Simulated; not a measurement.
# Mo12Sn4, a composed functional +U: a self-consistent calculation at fixed positions

Program: an electronic-structure code (development build), plane waves with its own PAW datasets. The cell is a slab in vacuum. It was generated, and needn't be a real material.

## Input

Lengths are in Å, energies in eV and positions fractional. Keys for the starting density, mixing and convergence are left out.

```yaml
crystal:
  lattice:
    - [7.341065, 0.0, 0.0]
    - [-0.118311, -5.101081, 0.0]
    - [0.0, 0.0, 19.237146]
  atoms:
    - { symbol: Mo, position: [0.065091, 0.003415, 0.068857] }
    - { symbol: Mo, position: [0.570909, 0.001272, 0.261441] }
    - { symbol: Mo, position: [0.435685, 0.747498, 0.023117] }
    - { symbol: Mo, position: [0.953949, 0.743892, 0.213563] }
    - { symbol: Mo, position: [0.314574, 0.990362, 0.163293] }
    - { symbol: Mo, position: [0.829556, 0.005626, 0.355303] }
    - { symbol: Mo, position: [0.444546, 0.260432, 0.025178] }
    - { symbol: Mo, position: [0.94875, 0.23865, 0.21202] }
    - { symbol: Mo, position: [0.568181, 0.508969, 0.164519] }
    - { symbol: Mo, position: [0.074117, 0.503203, 0.353454] }
    - { symbol: Mo, position: [0.814578, 0.500659, 0.070605] }
    - { symbol: Mo, position: [0.326015, 0.49405, 0.259791] }
    - { symbol: Sn, position: [0.685628, 0.997949, 0.118047] }
    - { symbol: Sn, position: [0.199804, 0.992176, 0.307595] }
    - { symbol: Sn, position: [0.190726, 0.504327, 0.116898] }
    - { symbol: Sn, position: [0.685191, 0.502084, 0.309433] }
kpoints:
  mp_grid: { grid: [3, 4, 1], shift: [0.0, 0.5, 0.0] }
magnetization:
  spin_polarized: false
scf:
  occupations: { method: fermi_dirac, width: 0.134 }
  lower_state_search: "off"
hamiltonian:
  pseudopotentials: { kind: paw }
  xc:
    exchange: { pbe: { weight: 1.0, kappa: 1.158, mu: 0.2475 } }
    correlation: pbe
  hubbard:
    projectors: all-electron-ortho-atomic
    sites: [{ species: Mo, l: d, u_eff: 2.53 }]
basis:
  ecutwfc: 420
```

## Result

- Free energy: -83923.0767 eV per cell, -5245.1923 eV per atom (its zero depends on the PAW datasets)
- Energy extrapolated to zero smearing: -83922.5029 eV per cell
- Valence electrons: 224
- k-points at the start of the run: 6
- Spin: not polarised

Electrons near each atom are the smooth valence density's integral over a sphere (radii in Å: Mo 1.40, Sn 1.40). The spheres may overlap, only waves up to 11 Å⁻¹ are summed, and the values aren't ionic charges.

| Atom | Electrons |
|---|---|
| Mo 1 | 12.46 |
| Mo 2 | 12.65 |
| Mo 3 | 12.60 |
| Mo 4 | 12.71 |
| Mo 5 | 12.70 |
| Mo 6 | 12.45 |
| Mo 7 | 12.60 |
| Mo 8 | 12.69 |
| Mo 9 | 12.73 |
| Mo 10 | 12.47 |
| Mo 11 | 12.48 |
| Mo 12 | 12.72 |
| Sn 13 | 12.56 |
| Sn 14 | 12.51 |
| Sn 15 | 12.59 |
| Sn 16 | 12.45 |

Eigenvalues of the Hubbard occupation matrices (for one spin):

- Mo 1 4d: 0.35 0.47 0.56 0.59 0.68
- Mo 2 4d: 0.46 0.47 0.56 0.59 0.64
- Mo 3 4d: 0.37 0.51 0.56 0.59 0.65
- Mo 4 4d: 0.48 0.49 0.55 0.56 0.60
- Mo 5 4d: 0.46 0.46 0.56 0.60 0.61
- Mo 6 4d: 0.46 0.50 0.54 0.57 0.60
- Mo 7 4d: 0.40 0.50 0.53 0.59 0.65
- Mo 8 4d: 0.48 0.49 0.54 0.56 0.60
- Mo 9 4d: 0.47 0.47 0.56 0.59 0.61
- Mo 10 4d: 0.42 0.48 0.53 0.59 0.64
- Mo 11 4d: 0.38 0.48 0.57 0.58 0.66
- Mo 12 4d: 0.45 0.49 0.56 0.58 0.63

Long-wave Fourier components of the smooth valence density, as its integral over the cell times exp(-iG·r), in electrons:

| h k l | d, Å | Re | Im |
|---|---|---|---|
| 0 0 1 | 19.237 | 64.6 | -160 |
| 0 0 2 | 9.619 | -43.8 | -42.7 |
| 1 0 0 | 7.339 | -0.68 | -2.39 |
| 1 0 1 | 6.857 | -18.3 | -15.6 |
| 1 0 -1 | 6.857 | -21.1 | -0.01 |
| 0 0 3 | 6.412 | 22.4 | -10.9 |
| 1 0 2 | 5.835 | -15.7 | 7.54 |
| 1 0 -2 | 5.835 | -7.13 | -14.8 |
| 0 1 0 | 5.101 | -0.57 | 1.63 |
| 0 1 1 | 4.931 | 0.41 | 0.57 |
| 0 1 -1 | 4.931 | -2.11 | 0.74 |
| 1 0 3 | 4.829 | 0.19 | -9.98 |
| 1 0 -3 | 4.829 | -7.22 | 6.86 |
| 0 0 4 | 4.809 | -2.85 | -41.3 |

This state isn't known to be the ground state.
